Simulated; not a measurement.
# Fe6P3, r2SCAN: a self-consistent calculation at fixed positions

Program: an electronic-structure code (development build), plane waves with its own PAW datasets. The cell is a slab in vacuum. It was generated, and needn't be a real material.

## Input

Lengths are in Å, energies in eV and positions fractional. Keys for the starting density, mixing and convergence are left out.

```yaml
crystal:
  lattice:
    - [3.403997, 0.0, 0.0]
    - [0.000593, -5.600529, 0.0]
    - [0.0, 0.0, 21.52754761]
  atoms:
    - { symbol: Fe, position: [0.992646, 0.185423, 0.58822314] }
    - { symbol: Fe, position: [6.5e-05, 0.187662, 0.47437396] }
    - { symbol: Fe, position: [0.975249, 0.577038, 0.53268335] }
    - { symbol: Fe, position: [0.520153, 0.526069, 0.43687805] }
    - { symbol: Fe, position: [0.513756, 0.026617, 0.39484293] }
    - { symbol: Fe, position: [0.508615, 0.916548, 0.53030155] }
    - { symbol: P, position: [0.503235, 0.321573, 0.52963513] }
    - { symbol: P, position: [0.998966, 0.814347, 0.60515707] }
    - { symbol: P, position: [0.004549, 0.829831, 0.45559061] }
kpoints:
  mp_grid: { grid: [5, 3, 1], shift: [0.5, 0.0, 0.0] }
magnetization:
  spin_polarized: false
scf:
  occupations: { method: fermi_dirac }
  lower_state_search: "off"
hamiltonian:
  pseudopotentials: { kind: paw }
  xc: r2scan
efield:
  axis: 3
  dipole_correction: true
basis:
  ecutwfc: 500
```

## Result

- Free energy: -29185.0627 eV per cell, -3242.7847 eV per atom (its zero depends on the PAW datasets)
- Energy extrapolated to zero smearing: -29184.7857 eV per cell
- Valence electrons: 111
- k-points at the start of the run: 8
- Spin: not polarised

Electrons near each atom are the smooth valence density's integral over a sphere (radii in Å: Fe 1.40, P 1.39). The spheres may overlap, only waves up to 11 Å⁻¹ are summed, and the values aren't ionic charges.

| Atom | Electrons |
|---|---|
| Fe 1 | 16.17 |
| Fe 2 | 16.64 |
| Fe 3 | 16.81 |
| Fe 4 | 15.62 |
| Fe 5 | 15.36 |
| Fe 6 | 16.27 |
| P 7 | 5.73 |
| P 8 | 4.97 |
| P 9 | 5.42 |

Long-wave Fourier components of the smooth valence density, as its integral over the cell times exp(-iG·r), in electrons:

| h k l | d, Å | Re | Im |
|---|---|---|---|
| 0 0 1 | 21.527 | -101 | -1.25 |
| 0 0 2 | 10.764 | 74.4 | 1.44 |
| 0 0 3 | 7.176 | -41.1 | 0.03 |
| 0 1 0 | 5.601 | 12.4 | -9.25 |
| 0 1 1 | 5.420 | -8.46 | 6.73 |
| 0 1 -1 | 5.420 | -10.2 | 8.99 |
| 0 0 4 | 5.382 | 11.3 | -2.98 |
| 0 1 2 | 4.968 | 0.46 | -3.38 |
| 0 1 -2 | 4.968 | 2.68 | -4.84 |
| 0 1 3 | 4.415 | 6.69 | 0.94 |
| 0 1 -3 | 4.415 | 6.58 | -2.57 |
| 0 0 5 | 4.306 | 7.72 | 6.48 |
| 0 1 4 | 3.881 | -8.08 | -0.27 |
| 0 1 -4 | 3.881 | -13.9 | 10.7 |

This state isn't known to be the ground state.
